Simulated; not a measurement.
# Cu2CeSi2, r2SCAN: a self-consistent calculation at fixed positions

Program: an electronic-structure code (development build), plane waves with its own PAW datasets. The cell is a known structure type with other elements put in, then strained and with its atoms displaced. It was generated, and needn't be a real material.

## Input

Lengths are in Å, energies in eV and positions fractional. Keys for the starting density, mixing and convergence are left out.

```yaml
crystal:
  lattice:
    - [0.007438, 4.117667, 0.028256]
    - [4.164058, 0.007438, 0.019972]
    - [2.062046, 2.029017, -4.834031]
  atoms:
    - { symbol: Cu, position: [0.7504, 0.241643, 0.505876] }
    - { symbol: Cu, position: [0.266101, 0.739852, 0.501503] }
    - { symbol: Ce, position: [0.001036, 0.996199, 0.019878] }
    - { symbol: Si, position: [0.368376, 0.351803, 0.261997] }
    - { symbol: Si, position: [0.646861, 0.609634, 0.741621] }
kpoints:
  mp_grid: { grid: [5, 5, 4], shift: [0.0, 0.0, 0.0] }
magnetization:
  spin_polarized: false
scf:
  occupations: { method: gaussian, width: 0.0543 }
  lower_state_search: standard
hamiltonian:
  pseudopotentials: { kind: paw }
  xc: r2scan
basis:
  ecutwfc: 500
```

## Result

- Free energy: -21133.0679 eV per cell, -4226.6136 eV per atom (its zero depends on the PAW datasets)
- Energy extrapolated to zero smearing: -21133.0646 eV per cell
- Valence electrons: 58
- k-points at the start of the run: 51
- Spin: not polarised

Electrons near each atom are the smooth valence density's integral over a sphere (radii in Å: Cu 1.40, Ce 1.40, Si 1.40). The spheres may overlap, only waves up to 11 Å⁻¹ are summed, and the values aren't ionic charges.

| Atom | Electrons |
|---|---|
| Cu 1 | 18.91 |
| Cu 2 | 18.91 |
| Ce 3 | 9.32 |
| Si 4 | 3.57 |
| Si 5 | 3.57 |

Long-wave Fourier components of the smooth valence density, as its integral over the cell times exp(-iG·r), in electrons:

| h k l | d, Å | Re | Im |
|---|---|---|---|
| 0 0 1 | 4.858 | -26.3 | -0.22 |
| 0 1 0 | 3.841 | 3.66 | -0.19 |
| 0 1 1 | 3.814 | 4.44 | -0.93 |
| 1 0 0 | 3.810 | 2.41 | 0.16 |
| 1 0 1 | 3.772 | 4.71 | -0.76 |
| 1 1 1 | 2.933 | -22.7 | 0.16 |
| 1 -1 0 | 2.923 | -22.5 | 2.70 |
| 0 1 -1 | 2.568 | 3.98 | 0.60 |
| 1 0 -1 | 2.563 | 5.94 | 0.30 |
| 0 1 2 | 2.544 | 3.15 | -0.64 |
| 1 1 0 | 2.529 | 29.7 | 0.21 |
| 1 0 2 | 2.529 | 3.30 | -0.80 |
| 1 -1 -1 | 2.508 | 29.3 | -1.98 |
| 1 -1 1 | 2.501 | 29.3 | -3.99 |

This state isn't known to be the ground state.
